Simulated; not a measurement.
# Sr6Ga2N6, PBE: a self-consistent calculation at fixed positions

Program: an electronic-structure code (development build), plane waves with its own PAW datasets. The cell is strained, with displaced atoms. It was generated, and needn't be a real material.

## Input

Lengths are in Å, energies in eV and positions fractional. Keys for the starting density, mixing and convergence are left out.

```yaml
crystal:
  lattice:
    - [7.87648, -0.11799, 0.054125]
    - [-4.040422, 6.702739, -0.065332]
    - [0.038609, -0.031523, 5.401727]
  atoms:
    - { symbol: Sr, position: [0.366835, 0.297697, 0.249181] }
    - { symbol: Sr, position: [0.076574, 0.34772, 0.740208] }
    - { symbol: Sr, position: [0.73314, 0.075654, 0.246876] }
    - { symbol: Sr, position: [0.653463, 0.716576, 0.754623] }
    - { symbol: Sr, position: [0.911872, 0.641576, 0.262788] }
    - { symbol: Sr, position: [0.292523, 0.925341, 0.715342] }
    - { symbol: Ga, position: [0.330421, 0.669128, 0.248478] }
    - { symbol: Ga, position: [0.683587, 0.335454, 0.744562] }
    - { symbol: "N", position: [0.087289, 0.405443, 0.254101] }
    - { symbol: "N", position: [0.683383, 0.086652, 0.74455] }
    - { symbol: "N", position: [0.603907, 0.702851, 0.259236] }
    - { symbol: "N", position: [0.905684, 0.577952, 0.723273] }
    - { symbol: "N", position: [0.301897, 0.894145, 0.25122] }
    - { symbol: "N", position: [0.395279, 0.296067, 0.768779] }
kpoints:
  mp_grid: { grid: [3, 3, 4], shift: [0.5, 0.0, 0.5] }
magnetization:
  spin_polarized: false
scf:
  occupations: { method: fermi_dirac }
  lower_state_search: "off"
hamiltonian:
  pseudopotentials: { kind: paw }
  xc: pbe
basis:
  ecutwfc: 420
```

## Result

- Free energy: -31143.2217 eV per cell, -2224.5158 eV per atom (its zero depends on the PAW datasets)
- Energy extrapolated to zero smearing: -31143.2183 eV per cell
- Valence electrons: 116
- k-points at the start of the run: 18
- Spin: not polarised

Electrons near each atom are the smooth valence density's integral over a sphere (radii in Å: Sr 1.40, Ga 1.40, N 1.02). The spheres may overlap, only waves up to 11 Å⁻¹ are summed, and the values aren't ionic charges.

| Atom | Electrons |
|---|---|
| Sr 1 | 8.11 |
| Sr 2 | 8.09 |
| Sr 3 | 8.12 |
| Sr 4 | 8.10 |
| Sr 5 | 8.11 |
| Sr 6 | 8.13 |
| Ga 7 | 12.70 |
| Ga 8 | 12.84 |
| N 9 | 4.71 |
| N 10 | 4.71 |
| N 11 | 4.70 |
| N 12 | 4.82 |
| N 13 | 4.73 |
| N 14 | 4.65 |

Long-wave Fourier components of the smooth valence density, as the integral over the cell of the density times exp(-iG·r), in electrons:

| h k l | d, Å | Re | Im |
|---|---|---|---|
| 1 -1 0 | 6.864 | -14.8 | 1.11 |
| 1 0 0 | 6.685 | -12.6 | 1.83 |
| 0 1 0 | 6.641 | -14.3 | -0.02 |
| 0 0 1 | 5.401 | -3.37 | -0.27 |
| 1 -1 1 | 4.282 | 19.9 | 0.40 |
| 0 1 -1 | 4.214 | -19.1 | -1.86 |
| 1 0 1 | 4.213 | -18.9 | 0.37 |
| 1 -1 -1 | 4.208 | -15.6 | 3.01 |
| 1 0 -1 | 4.189 | 16.3 | -0.09 |
| 0 1 1 | 4.167 | 19.1 | -0.51 |
| 2 -1 0 | 3.937 | -3.82 | 0.79 |
| 1 -2 0 | 3.910 | -4.23 | 1.54 |
| 1 1 0 | 3.810 | -4.40 | -1.92 |
| 2 -2 0 | 3.432 | -12.6 | 0.75 |

This state isn't known to be the ground state.
